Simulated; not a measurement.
# H8Y2Mg4, a composed functional: a self-consistent calculation at fixed positions

Program: an electronic-structure code (development build), plane waves with its own PAW datasets. The cell is a known structure type with other elements put in, at an estimated volume. It was generated, and needn't be a real material.

## Input

Lengths are in Å, energies in eV and positions fractional. Keys for the starting density, mixing and convergence are left out.

```yaml
crystal:
  lattice:
    - [3.481238, 3.436222, 0.0]
    - [3.481238, -3.436222, 0.0]
    - [0.398692, 0.0, -7.064845]
  atoms:
    - { symbol: H, position: [0.272, 0.272, 0.513] }
    - { symbol: H, position: [0.728, 0.728, 0.487] }
    - { symbol: "Y", position: [0.0, 0.0, 0.0] }
    - { symbol: H, position: [0.253, 0.253, 0.881] }
    - { symbol: H, position: [0.747, 0.747, 0.119] }
    - { symbol: H, position: [0.42, 0.42, 0.284] }
    - { symbol: H, position: [0.58, 0.58, 0.716] }
    - { symbol: H, position: [0.223, 0.777, 0.0] }
    - { symbol: H, position: [0.777, 0.223, 0.0] }
    - { symbol: "Y", position: [0.5, 0.5, 0.5] }
    - { symbol: Mg, position: [0.57, 0.02, 0.755] }
    - { symbol: Mg, position: [0.98, 0.43, 0.245] }
    - { symbol: Mg, position: [0.43, 0.98, 0.245] }
    - { symbol: Mg, position: [0.02, 0.57, 0.755] }
kpoints:
  mp_grid: { grid: [4, 4, 3], shift: [0.0, 0.0, 0.5] }
magnetization:
  spin_polarized: false
scf:
  occupations: { method: fermi_dirac, width: 0.0135 }
  lower_state_search: "off"
hamiltonian:
  pseudopotentials: { kind: paw }
  xc: { exchange: r2scan, correlation: pbe }
basis:
  ecutwfc: 500
```

## Result

- Free energy: -15538.8184 eV per cell, -1109.9156 eV per atom (its zero depends on the PAW datasets)
- Energy extrapolated to zero smearing: -15538.8171 eV per cell
- Valence electrons: 70
- k-points at the start of the run: 17
- Spin: not polarised

Electrons near each atom are the smooth valence density's integral over a sphere (radii in Å: H 0.66, Y 1.40, Mg 1.40). The spheres may overlap, only waves up to 11 Å⁻¹ are summed, and the values aren't ionic charges.

| Atom | Electrons |
|---|---|
| H 1 | 0.75 |
| H 2 | 0.75 |
| Y 3 | 9.84 |
| H 4 | 0.70 |
| H 5 | 0.70 |
| H 6 | 0.76 |
| H 7 | 0.76 |
| H 8 | 0.81 |
| H 9 | 0.81 |
| Y 10 | 9.88 |
| Mg 11 | 8.93 |
| Mg 12 | 8.93 |
| Mg 13 | 8.93 |
| Mg 14 | 8.93 |

Long-wave Fourier components of the smooth valence density, as its integral over the cell times exp(-iG·r), in electrons:

| h k l | d, Å | Re | Im |
|---|---|---|---|
| 0 0 1 | 7.065 | 2.16 | 0.00 |
| 0 1 0 | 4.887 | -0.06 | 0.00 |
| 1 0 0 | 4.887 | -0.06 | 0.00 |
| 0 1 1 | 4.096 | 10.6 | 0.00 |
| 1 0 1 | 4.096 | 10.6 | 0.00 |
| 0 1 -1 | 3.947 | 18.8 | 0.00 |
| 1 0 -1 | 3.947 | 18.8 | 0.00 |
| 0 0 2 | 3.532 | -15.6 | 0.00 |
| 1 1 0 | 3.476 | -13.4 | 0.00 |
| 1 -1 0 | 3.436 | -12.7 | 0.00 |
| 1 1 1 | 3.191 | -13.1 | 0.00 |
| 1 -1 1 | 3.090 | -3.10 | 0.00 |
| 1 -1 -1 | 3.090 | -3.10 | 0.00 |
| 1 1 -1 | 3.051 | 15.2 | 0.00 |

This state isn't known to be the ground state.
